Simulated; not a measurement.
# I2O4Sr2Bi2, BLYP: a self-consistent calculation at fixed positions

Program: an electronic-structure code (development build), plane waves with its own PAW datasets. The cell matches entry 1533335 of the Crystallography Open Database, at 1.000 times its volume per atom.

## Input

Lengths are in Å, energies in eV and positions fractional. Keys for the starting density, mixing and convergence are left out.

```yaml
crystal:
  lattice:
    - [5.872139, 0.0, 0.0]
    - [2.936069, -6.767014, 0.0]
    - [0.0, 0.0, -5.736142]
  atoms:
    - { symbol: I, position: [0.7445, 0.511, 0.75] }
    - { symbol: I, position: [0.2555, 0.489, 0.25] }
    - { symbol: O, position: [0.247, 0.0, 0.0] }
    - { symbol: O, position: [0.753, 0.0, 0.5] }
    - { symbol: O, position: [0.753, 0.0, 0.0] }
    - { symbol: O, position: [0.247, 0.0, 0.5] }
    - { symbol: Sr, position: [0.405, 0.19, 0.75] }
    - { symbol: Sr, position: [0.595, 0.81, 0.25] }
    - { symbol: Bi, position: [0.0739, 0.8522, 0.75] }
    - { symbol: Bi, position: [0.9261, 0.1478, 0.25] }
kpoints:
  mp_grid: { grid: [4, 3, 3], shift: [0.5, 0.0, 0.0] }
magnetization:
  spin_polarized: false
scf:
  occupations: { method: fermi_dirac }
  lower_state_search: "off"
hamiltonian:
  pseudopotentials: { kind: paw }
  xc: blyp
basis:
  ecutwfc: 420
```

## Result

- Free energy: -49311.2040 eV per cell, -4931.1204 eV per atom (its zero depends on the PAW datasets)
- Energy extrapolated to zero smearing: -49311.2040 eV per cell
- Valence electrons: 108
- k-points at the start of the run: 12
- Spin: not polarised

Electrons near each atom are the smooth valence density's integral over a sphere (radii in Å: I 1.40, O 0.95, Sr 1.40, Bi 1.40). The spheres may overlap, only waves up to 11 Å⁻¹ are summed, and the values aren't ionic charges.

| Atom | Electrons |
|---|---|
| I 1 | 15.17 |
| I 2 | 15.17 |
| O 3 | 5.67 |
| O 4 | 5.67 |
| O 5 | 5.67 |
| O 6 | 5.67 |
| Sr 7 | 8.12 |
| Sr 8 | 8.12 |
| Bi 9 | 12.71 |
| Bi 10 | 12.71 |

Long-wave Fourier components of the smooth valence density, as its integral over the cell times exp(-iG·r), in electrons:

| h k l | d, Å | Re | Im |
|---|---|---|---|
| 0 1 0 | 6.767 | 14.2 | 0.00 |
| 1 0 0 | 5.387 | 8.08 | 0.00 |
| 1 1 0 | 5.387 | 8.08 | 0.00 |
| 0 1 1 | 4.376 | -6.55 | 0.00 |
| 0 1 -1 | 4.376 | 6.55 | 0.00 |
| 1 0 1 | 3.927 | -9.02 | 0.00 |
| 1 0 -1 | 3.927 | 9.02 | 0.00 |
| 1 1 1 | 3.927 | 9.02 | 0.00 |
| 1 1 -1 | 3.927 | -9.02 | 0.00 |
| 1 2 0 | 3.578 | 8.27 | 0.00 |
| 1 -1 0 | 3.578 | 8.27 | 0.00 |
| 0 2 0 | 3.384 | 28.8 | 0.00 |
| 1 2 1 | 3.035 | -45.4 | 0.00 |
| 1 2 -1 | 3.035 | 45.4 | 0.00 |

This state isn't known to be the ground state.
